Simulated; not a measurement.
# O2S2Sr2Cu2, PBE: a self-consistent calculation at fixed positions

Program: an electronic-structure code (development build), plane waves with its own PAW datasets. The cell is a known structure type with other elements put in, then strained and with its atoms displaced. It was generated, and needn't be a real material.

## Input

Lengths are in Å, energies in eV and positions fractional. Keys for the starting density, mixing and convergence are left out.

```yaml
crystal:
  lattice:
    - [4.026081, 0.049411, 0.036041]
    - [0.049411, 4.205547, -0.075711]
    - [0.076816, -0.161367, 8.648789]
  atoms:
    - { symbol: O, position: [0.246213, 0.735001, 0.991221] }
    - { symbol: O, position: [0.760836, 0.209785, 0.991363] }
    - { symbol: S, position: [0.284344, 0.22797, 0.663041] }
    - { symbol: S, position: [0.741969, 0.755316, 0.343047] }
    - { symbol: Sr, position: [0.261951, 0.263739, 0.167017] }
    - { symbol: Sr, position: [0.76321, 0.749226, 0.84702] }
    - { symbol: Cu, position: [0.241416, 0.751603, 0.493361] }
    - { symbol: Cu, position: [0.722576, 0.2754, 0.493518] }
kpoints:
  mp_grid: { grid: [5, 4, 2], shift: [0.5, 0.5, 0.0] }
magnetization:
  spin_polarized: true
  magnetic_field: -2.6
scf:
  occupations: { method: fermi_dirac, width: 0.0219 }
hamiltonian:
  pseudopotentials: { kind: paw }
  xc: pbe
basis:
  ecutwfc: 420
```

## Result

- Free energy: -23282.2685 eV per cell, -2910.2836 eV per atom (its zero depends on the PAW datasets)
- Energy extrapolated to zero smearing: -23282.2631 eV per cell
- Valence electrons: 82
- k-points at the start of the run: 20
- Spin: collinear
- Total spin moment of the cell: about -1.5 μB

Electrons near each atom are the smooth valence density's integral over a sphere (radii in Å: O 0.95, S 1.32, Sr 1.40, Cu 1.40). The spheres may overlap, only waves up to 11 Å⁻¹ are summed, and the values aren't ionic charges. The spin moments are the program's own, from other spheres that don't overlap.

| Atom | Electrons | Spin moment, μB |
|---|---|---|
| O 1 | 5.50 | -0.58 |
| O 2 | 5.50 | -0.57 |
| S 3 | 5.26 | -0.07 |
| S 4 | 5.36 | -0.04 |
| Sr 5 | 8.05 | 0.00 |
| Sr 6 | 8.21 | 0.00 |
| Cu 7 | 18.43 | -0.07 |
| Cu 8 | 18.45 | -0.07 |

Long-wave Fourier components of the smooth valence density, as its integral over the cell times exp(-iG·r), in electrons:

| h k l | d, Å | Re | Im |
|---|---|---|---|
| 0 0 1 | 8.643 | -21.1 | -1.12 |
| 0 0 2 | 4.322 | 34.5 | 4.54 |
| 0 1 0 | 4.202 | -1.52 | 0.45 |
| 1 0 0 | 4.025 | -2.41 | -0.11 |
| 0 1 -1 | 3.836 | 6.45 | -0.60 |
| 0 1 1 | 3.726 | -1.26 | 1.16 |
| 1 0 1 | 3.675 | -0.99 | 0.88 |
| 1 0 -1 | 3.623 | 6.69 | 0.14 |
| 0 1 -2 | 3.070 | 12.2 | 1.23 |
| 1 0 2 | 2.973 | -13.8 | 1.59 |
| 0 1 2 | 2.959 | -14.3 | 1.14 |
| 1 1 0 | 2.943 | 23.5 | 3.40 |
| 1 0 -2 | 2.918 | 11.5 | -0.28 |
| 0 0 3 | 2.881 | -23.7 | -1.24 |

This state isn't known to be the ground state.
